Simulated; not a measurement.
# Au2Zn2, r2SCAN: a self-consistent calculation at fixed positions

Program: an electronic-structure code (development build), plane waves with its own PAW datasets. The cell is strained, with displaced atoms. It was generated, and needn't be a real material.

## Input

Lengths are in Å, energies in eV and positions fractional. Keys for the starting density, mixing and convergence are left out.

```yaml
crystal:
  lattice:
    - [3.039031, 0.016546, -3.042341]
    - [0.035169, 2.985381, 0.018623]
    - [3.075505, 0.053793, 3.078815]
  atoms:
    - { symbol: Au, position: [0.009346, 0.98079, 0.01001] }
    - { symbol: Au, position: [0.520576, 0.985691, 0.507973] }
    - { symbol: Zn, position: [0.001156, 0.470258, 0.504873] }
    - { symbol: Zn, position: [0.497611, 0.50574, 0.011878] }
kpoints:
  mp_grid: { grid: [4, 6, 4], shift: [0.5, 0.5, 0.0] }
magnetization:
  spin_polarized: false
scf:
  occupations: { method: methfessel_paxton, width: 0.1483 }
  lower_state_search: "off"
hamiltonian:
  pseudopotentials: { kind: paw }
  xc: r2scan
basis:
  ecutwfc: 500
```

## Result

- Free energy: -32978.7984 eV per cell, -8244.6996 eV per atom (its zero depends on the PAW datasets)
- Energy extrapolated to zero smearing: -32978.7980 eV per cell
- Valence electrons: 62
- k-points at the start of the run: 48
- Spin: not polarised

Electrons near each atom are the smooth valence density's integral over a sphere (radii in Å: Au 1.40, Zn 1.40). The spheres may overlap, only waves up to 11 Å⁻¹ are summed, and the values aren't ionic charges.

| Atom | Electrons |
|---|---|
| Au 1 | 18.19 |
| Au 2 | 18.19 |
| Zn 3 | 11.64 |
| Zn 4 | 11.64 |

Long-wave Fourier components of the smooth valence density, as its integral over the cell times exp(-iG·r), in electrons:

| h k l | d, Å | Re | Im |
|---|---|---|---|
| 0 0 1 | 4.351 | -0.03 | -0.63 |
| 1 0 0 | 4.300 | 0.10 | 0.82 |
| 1 0 -1 | 3.060 | 6.81 | -1.88 |
| 1 0 1 | 3.057 | 6.54 | -2.76 |
| 0 1 0 | 2.985 | 6.55 | 1.20 |
| 0 1 1 | 2.490 | -0.05 | 2.19 |
| 1 1 0 | 2.461 | 0.11 | -0.54 |
| 1 -1 0 | 2.443 | 0.20 | 2.19 |
| 0 1 -1 | 2.433 | -0.24 | 1.73 |
| 0 0 2 | 2.175 | 29.6 | -3.25 |
| 1 1 1 | 2.161 | 29.3 | -0.36 |
| 2 0 0 | 2.150 | 29.0 | -2.84 |
| 1 -1 -1 | 2.150 | 29.0 | -2.50 |
| 1 1 -1 | 2.124 | 28.7 | 2.80 |

This state isn't known to be the ground state.
